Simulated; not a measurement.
# Ba3As3Na3, a composed functional: a self-consistent calculation at fixed positions

Program: an electronic-structure code (development build), plane waves with its own PAW datasets. The cell is a known structure type with other elements put in, then strained and with its atoms displaced. It was generated, and needn't be a real material.

## Input

Lengths are in Å, energies in eV and positions fractional. Keys for the starting density, mixing and convergence are left out.

```yaml
crystal:
  lattice:
    - [3.915247, 6.892296, -0.119375]
    - [-3.750695, 6.797292, -0.040156]
    - [-0.046653, -0.054242, 4.593166]
  atoms:
    - { symbol: Ba, position: [0.583697, 0.414861, 0.483316] }
    - { symbol: Ba, position: [0.401106, 0.001334, 0.510884] }
    - { symbol: Ba, position: [0.031964, 0.550552, 0.505434] }
    - { symbol: As, position: [0.340616, 0.317974, 0.995469] }
    - { symbol: As, position: [0.682801, 0.66512, 0.971796] }
    - { symbol: Na, position: [0.251285, 0.78023, 0.001432] }
    - { symbol: Na, position: [0.737373, 0.028711, 0.027346] }
    - { symbol: Na, position: [0.007493, 0.223863, 0.001617] }
    - { symbol: As, position: [0.006802, 0.988356, 0.507583] }
kpoints:
  mp_grid: { grid: [2, 2, 2], shift: [0, 0, 0] }
magnetization:
  spin_polarized: false
scf:
  occupations: { method: fermi_dirac }
hamiltonian:
  pseudopotentials: { kind: paw }
  xc:
    exchange: pbe
    correlation: pbe
    exx: [{ coeff: 0.168, omega: 0.899 }, { coeff: 0.054 }]
basis:
  ecutwfc: 420
```

## Result

The hybrid ran on the mesh above. Its free energy and density were then corrected to a 3×3×4 mesh, by adding the change that a PBE run showed between the two meshes.

- Free energy: -36893.7401 eV per cell, -4099.3045 eV per atom (its zero depends on the PAW datasets)
- Valence electrons: 102
- k-points at the start of the run: 8
- Spin: not polarised

Electrons near each atom are the smooth valence density's integral over a sphere (radii in Å: Ba 1.40, As 1.40, Na 1.40). The spheres may overlap, only waves up to 11 Å⁻¹ are summed, and the values aren't ionic charges.

| Atom | Electrons |
|---|---|
| Ba 1 | 7.41 |
| Ba 2 | 7.45 |
| Ba 3 | 7.42 |
| As 4 | 14.19 |
| As 5 | 14.08 |
| Na 6 | 8.39 |
| Na 7 | 8.40 |
| Na 8 | 8.40 |
| As 9 | 14.10 |

Long-wave Fourier components of the smooth valence density, as the integral over the cell of the density times exp(-iG·r), in electrons:

| h k l | d, Å | Re | Im |
|---|---|---|---|
| 1 1 0 | 6.842 | 2.80 | -1.44 |
| 1 0 0 | 6.756 | 2.77 | -2.19 |
| 0 1 0 | 6.619 | 5.77 | -2.74 |
| 0 0 1 | 4.591 | 17.4 | 1.74 |
| 2 1 0 | 3.962 | 20.7 | -5.91 |
| 1 2 0 | 3.879 | 28.0 | 4.53 |
| 1 1 -1 | 3.854 | -15.3 | 0.88 |
| 1 0 -1 | 3.850 | -12.8 | 2.19 |
| 1 -1 0 | 3.832 | 21.0 | 0.65 |
| 0 1 1 | 3.784 | -10.9 | -3.16 |
| 1 1 1 | 3.772 | -9.87 | -3.01 |
| 0 1 -1 | 3.762 | -6.73 | -0.64 |
| 1 0 1 | 3.747 | -12.5 | 1.91 |
| 2 2 0 | 3.421 | 3.43 | -1.57 |

This state isn't known to be the ground state.
